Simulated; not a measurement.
# Li2GeSeO6, a composed functional: a self-consistent calculation at fixed positions

Program: an electronic-structure code (development build), plane waves with its own PAW datasets. The cell is a crystal's, with a point defect. It was generated, and needn't be a real material.

## Input

Lengths are in Å, energies in eV and positions fractional. Keys for the starting density, mixing and convergence are left out.

```yaml
crystal:
  lattice:
    - [2.425658, 4.236349, 9.7e-05]
    - [-2.429246, 4.238421, -0.001142]
    - [0.002382, -2.825501, 4.664149]
  atoms:
    - { symbol: Li, position: [0.299458, 0.301323, 0.898982] }
    - { symbol: Li, position: [0.036187, 0.033766, 0.096548] }
    - { symbol: Ge, position: [0.500761, 0.506117, 0.513746] }
    - { symbol: Se, position: [0.821308, 0.821746, 0.483614] }
    - { symbol: O, position: [0.875615, 0.613619, 0.722308] }
    - { symbol: O, position: [0.250299, 0.868109, 0.735824] }
    - { symbol: O, position: [0.615252, 0.235475, 0.724194] }
    - { symbol: O, position: [0.100843, 0.462096, 0.275034] }
    - { symbol: O, position: [0.715234, 0.107325, 0.282634] }
    - { symbol: O, position: [0.456202, 0.726227, 0.277831] }
kpoints:
  mp_grid: { grid: [5, 5, 4], shift: [0.5, 0.5, 0.0] }
magnetization:
  spin_polarized: false
scf:
  occupations: { method: fermi_dirac }
  lower_state_search: "off"
hamiltonian:
  pseudopotentials: { kind: paw }
  xc:
    exchange: { pbe: { weight: 1.0, kappa: 1.023, mu: 0.1282 } }
    correlation: lyp
basis:
  ecutwfc: 420
```

## Result

- Free energy: -13442.6392 eV per cell, -1344.2639 eV per atom (its zero depends on the PAW datasets)
- Energy extrapolated to zero smearing: -13442.6392 eV per cell
- Valence electrons: 72
- k-points at the start of the run: 51
- Spin: not polarised

Electrons near each atom are the smooth valence density's integral over a sphere (radii in Å: Li 1.40, Ge 1.40, Se 1.40, O 0.95). The spheres may overlap, only waves up to 11 Å⁻¹ are summed, and the values aren't ionic charges.

| Atom | Electrons |
|---|---|
| Li 1 | 3.33 |
| Li 2 | 3.32 |
| Ge 3 | 15.08 |
| Se 4 | 16.69 |
| O 5 | 5.76 |
| O 6 | 5.72 |
| O 7 | 5.75 |
| O 8 | 5.76 |
| O 9 | 5.75 |
| O 10 | 5.77 |

Long-wave Fourier components of the smooth valence density, as its integral over the cell times exp(-iG·r), in electrons:

| h k l | d, Å | Re | Im |
|---|---|---|---|
| 0 0 1 | 4.664 | -25.7 | -0.14 |
| 1 1 -1 | 4.056 | -4.38 | -11.2 |
| 0 1 0 | 4.035 | -5.73 | 11.6 |
| 1 0 0 | 4.033 | -6.24 | 11.0 |
| 1 1 0 | 3.624 | 4.62 | 11.1 |
| 0 1 -1 | 3.611 | 6.15 | -11.6 |
| 1 0 -1 | 3.607 | 6.09 | -12.0 |
| 1 1 -2 | 2.698 | 5.48 | 11.0 |
| 1 0 1 | 2.691 | 6.69 | -12.5 |
| 0 1 1 | 2.691 | 6.51 | -11.9 |
| 1 2 -1 | 2.443 | 10.7 | 1.36 |
| 2 1 -1 | 2.441 | 10.2 | 1.72 |
| 1 -1 0 | 2.428 | 9.11 | 0.42 |
| 1 1 1 | 2.335 | -1.72 | -5.76 |

This state isn't known to be the ground state.
